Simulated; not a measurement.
# Cs2YCl6Na, PBE: a self-consistent calculation at fixed positions

Program: an electronic-structure code (development build), plane waves with its own PAW datasets. The cell is strained, with displaced atoms. It was generated, and needn't be a real material.

## Input

Lengths are in Å, energies in eV and positions fractional. Keys for the starting density, mixing and convergence are left out.

```yaml
crystal:
  lattice:
    - [0.007551, 5.52966, 5.509851]
    - [5.346193, 0.075733, 5.441669]
    - [5.465769, 5.581055, -0.043844]
  atoms:
    - { symbol: Cs, position: [0.268006, 0.251569, 0.245052] }
    - { symbol: Cs, position: [0.707777, 0.741996, 0.78575] }
    - { symbol: "Y", position: [0.993296, 0.00906, 0.001947] }
    - { symbol: Cl, position: [0.735803, 0.254056, 0.270946] }
    - { symbol: Cl, position: [0.253, 0.733916, 0.2114] }
    - { symbol: Cl, position: [0.23949, 0.773271, 0.758151] }
    - { symbol: Cl, position: [0.72476, 0.245141, 0.760923] }
    - { symbol: Cl, position: [0.254046, 0.257741, 0.764163] }
    - { symbol: Cl, position: [0.750667, 0.777919, 0.233808] }
    - { symbol: Na, position: [0.490615, 0.473626, 0.537238] }
kpoints:
  mp_grid: { grid: [3, 3, 3], shift: [0.0, 0.0, 0.5] }
magnetization:
  spin_polarized: false
scf:
  occupations: { method: fermi_dirac }
  lower_state_search: "off"
hamiltonian:
  pseudopotentials: { kind: paw }
  xc: pbe
basis:
  ecutwfc: 420
```

## Result

- Free energy: -23174.7266 eV per cell, -2317.4727 eV per atom (its zero depends on the PAW datasets)
- Energy extrapolated to zero smearing: -23174.7266 eV per cell
- Valence electrons: 80
- k-points at the start of the run: 14
- Spin: not polarised

Electrons near each atom are the smooth valence density's integral over a sphere (radii in Å: Cs 1.40, Y 1.40, Cl 1.28, Na 1.40). The spheres may overlap, only waves up to 11 Å⁻¹ are summed, and the values aren't ionic charges.

| Atom | Electrons |
|---|---|
| Cs 1 | 6.68 |
| Cs 2 | 6.68 |
| Y 3 | 8.75 |
| Cl 4 | 6.22 |
| Cl 5 | 6.24 |
| Cl 6 | 6.25 |
| Cl 7 | 6.23 |
| Cl 8 | 6.24 |
| Cl 9 | 6.23 |
| Na 10 | 8.35 |

Long-wave Fourier components of the smooth valence density, as its integral over the cell times exp(-iG·r), in electrons:

| h k l | d, Å | Re | Im |
|---|---|---|---|
| 0 0 1 | 6.402 | 5.19 | 1.83 |
| 1 1 1 | 6.332 | 2.95 | 0.14 |
| 1 0 0 | 6.321 | -3.24 | -0.36 |
| 0 1 0 | 6.216 | 1.38 | -2.03 |
| 1 0 1 | 5.516 | 15.4 | -3.00 |
| 1 1 0 | 5.497 | 15.5 | 3.48 |
| 0 1 1 | 5.400 | 15.2 | 2.43 |
| 1 1 2 | 3.905 | 13.9 | -4.98 |
| 2 1 1 | 3.903 | 13.5 | -0.56 |
| 1 0 -1 | 3.893 | 12.3 | 2.39 |
| 0 1 -1 | 3.884 | 12.8 | 5.01 |
| 1 -1 0 | 3.815 | 13.1 | -0.38 |
| 1 2 1 | 3.813 | 13.0 | 7.33 |
| 1 0 2 | 3.343 | -1.68 | 2.50 |

This state isn't known to be the ground state.
